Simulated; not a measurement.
# CrSb5Cu5, a composed functional: a self-consistent calculation at fixed positions

Program: an electronic-structure code (development build), plane waves with its own PAW datasets. The system is an isolated atom, molecule or cluster in a periodic box.

## Input

Lengths are in Å, energies in eV and positions fractional. Keys for the starting density, mixing and convergence are left out.

```yaml
crystal:
  lattice:
    - [15.073544, 0.0, 0.0]
    - [0.0, 15.073544, 0.0]
    - [0.0, 0.0, 15.073544]
  atoms:
    - { symbol: Cr, position: [0.5, 0.5, 0.5], spin: 3 }
    - { symbol: Sb, position: [0.499986984, 0.34969995, 0.610051545] }
    - { symbol: Cu, position: [0.369829732, 0.424861247, 0.610051545], spin: 1 }
    - { symbol: Cu, position: [0.630144236, 0.424861247, 0.610051545], spin: 1 }
    - { symbol: Sb, position: [0.369829732, 0.575138753, 0.610051545] }
    - { symbol: Cu, position: [0.499986984, 0.65030005, 0.610051545], spin: 1 }
    - { symbol: Sb, position: [0.630144236, 0.575138753, 0.610051545] }
    - { symbol: Sb, position: [0.760301488, 0.34969995, 0.610051545] }
    - { symbol: Cu, position: [0.23967248, 0.65030005, 0.610051545], spin: 1 }
    - { symbol: Cu, position: [0.760301488, 0.65030005, 0.610051545], spin: 1 }
    - { symbol: Sb, position: [0.23967248, 0.34969995, 0.610051545] }
kpoints:
  mp_grid: { grid: [1, 1, 1], shift: [0.0, 0.0, 0.0] }
magnetization:
  spin_polarized: true
scf:
  occupations: { method: fermi_dirac }
hamiltonian:
  pseudopotentials: { kind: paw }
  xc: { exchange: rpbe, correlation: pbe }
basis:
  ecutwfc: 420
```

## Result

- Free energy: -68985.4163 eV per cell, -6271.4015 eV per atom (its zero depends on the PAW datasets)
- Energy extrapolated to zero smearing: -68985.2746 eV per cell
- Valence electrons: 184
- k-points at the start of the run: 1
- Spin: collinear
- Total spin moment of the cell: about 5.4 μB

Electrons near each atom are the smooth valence density's integral over a sphere (radii in Å: Cr 1.40, Sb 1.40, Cu 1.40). The spheres may overlap, only waves up to 11 Å⁻¹ are summed, and the values aren't ionic charges. The spin moments are the program's own, from other spheres that don't overlap.

| Atom | Electrons | Spin moment, μB |
|---|---|---|
| Cr 1 | 12.91 | 3.81 |
| Sb 2 | 13.27 | -0.15 |
| Cu 3 | 19.14 | -0.02 |
| Cu 4 | 19.14 | -0.02 |
| Sb 5 | 13.45 | -0.05 |
| Cu 6 | 18.72 | 0.00 |
| Sb 7 | 13.45 | -0.05 |
| Sb 8 | 13.01 | 0.22 |
| Cu 9 | 18.29 | -0.02 |
| Cu 10 | 18.29 | -0.02 |
| Sb 11 | 13.01 | 0.22 |

Long-wave Fourier components of the smooth valence density, as its integral over the cell times exp(-iG·r), in electrons:

| h k l | d, Å | Re | Im |
|---|---|---|---|
| 0 0 1 | 15.073 | -142 | 106 |
| 0 1 0 | 15.073 | -132 | 6.10 |
| 1 0 0 | 15.073 | -88.5 | -0.01 |
| 0 1 1 | 10.659 | 98.8 | -79.0 |
| 0 1 -1 | 10.659 | 107 | 69.2 |
| 1 0 1 | 10.659 | 70.0 | -47.0 |
| 1 0 -1 | 10.659 | 70.0 | 47.0 |
| 1 1 0 | 10.659 | 70.1 | -0.47 |
| 1 -1 0 | 10.659 | 70.1 | 0.48 |
| 1 1 1 | 8.703 | -55.7 | 36.0 |
| 1 1 -1 | 8.703 | -56.3 | -35.3 |
| 1 -1 1 | 8.703 | -56.3 | 35.3 |
| 1 -1 -1 | 8.703 | -55.7 | -36.0 |
| 0 0 2 | 7.537 | 42.5 | -155 |

This state isn't known to be the ground state.
